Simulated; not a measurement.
# B2Cr4O6F2, r2SCAN: a self-consistent calculation at fixed positions

Program: an electronic-structure code (development build), plane waves with its own PAW datasets. The cell is disordered. It was generated, and needn't be a real material.

## Input

Lengths are in Å, energies in eV and positions fractional. Keys for the starting density, mixing and convergence are left out.

```yaml
crystal:
  lattice:
    - [5.257397, 0.662774, -0.438116]
    - [0.166978, 6.117823, 0.712082]
    - [0.492477, -0.744578, 5.677451]
  atoms:
    - { symbol: B, position: [0.061101, 0.326469, 0.392005] }
    - { symbol: B, position: [0.212889, 0.505718, 0.079944] }
    - { symbol: Cr, position: [0.653607, 0.266682, 0.150337] }
    - { symbol: Cr, position: [0.08698, 0.760663, 0.442411] }
    - { symbol: Cr, position: [0.744948, 0.14108, 0.6519] }
    - { symbol: Cr, position: [0.544389, 0.791392, 0.13706] }
    - { symbol: O, position: [0.508189, 0.515728, 0.816184] }
    - { symbol: O, position: [0.861565, 0.535915, 0.908132] }
    - { symbol: O, position: [0.523862, 0.808005, 0.683003] }
    - { symbol: O, position: [0.402522, 0.426366, 0.503582] }
    - { symbol: O, position: [0.724857, 0.541732, 0.461368] }
    - { symbol: O, position: [0.24416, 0.137667, 0.864243] }
    - { symbol: F, position: [0.118535, 0.040025, 0.148964] }
    - { symbol: F, position: [0.372795, 0.091404, 0.398594] }
kpoints:
  mp_grid: { grid: [4, 3, 3], shift: [0.0, 0.5, 0.5] }
magnetization:
  spin_polarized: false
scf:
  occupations: { method: cold, width: 0.0715 }
  lower_state_search: "off"
hamiltonian:
  pseudopotentials: { kind: paw }
  xc: r2scan
basis:
  ecutwfc: 500
```

## Result

- Free energy: -18833.4501 eV per cell, -1345.2464 eV per atom (its zero depends on the PAW datasets)
- Energy extrapolated to zero smearing: -18833.4506 eV per cell
- Valence electrons: 112
- k-points at the start of the run: 19
- Spin: not polarised

Electrons near each atom are the smooth valence density's integral over a sphere (radii in Å: B 1.15, Cr 1.40, O 0.95, F 0.96). The spheres may overlap, only waves up to 11 Å⁻¹ are summed, and the values aren't ionic charges.

| Atom | Electrons |
|---|---|
| B 1 | 2.05 |
| B 2 | 2.04 |
| Cr 3 | 12.63 |
| Cr 4 | 12.53 |
| Cr 5 | 12.53 |
| Cr 6 | 12.51 |
| O 7 | 5.30 |
| O 8 | 5.34 |
| O 9 | 5.29 |
| O 10 | 5.37 |
| O 11 | 5.36 |
| O 12 | 5.25 |
| F 13 | 6.61 |
| F 14 | 6.67 |

Long-wave Fourier components of the smooth valence density, as its integral over the cell times exp(-iG·r), in electrons:

| h k l | d, Å | Re | Im |
|---|---|---|---|
| 0 1 0 | 6.099 | 3.26 | -3.10 |
| 0 0 1 | 5.746 | -7.11 | -9.08 |
| 1 0 0 | 5.264 | -17.9 | 8.81 |
| 1 1 0 | 4.296 | 10.8 | -6.30 |
| 0 1 -1 | 4.205 | -4.32 | 0.18 |
| 0 1 1 | 4.161 | 3.13 | -8.33 |
| 1 0 -1 | 3.903 | 0.60 | 3.98 |
| 1 0 1 | 3.860 | -11.9 | 3.75 |
| 1 -1 0 | 3.733 | -5.07 | -10.9 |
| 1 1 -1 | 3.468 | -3.04 | -16.6 |
| 1 1 1 | 3.414 | -7.70 | -16.8 |
| 1 -1 -1 | 3.133 | 14.8 | 3.75 |
| 1 -1 1 | 3.128 | -5.85 | 8.74 |
| 0 2 0 | 3.050 | -10.0 | -11.0 |

This state isn't known to be the ground state.
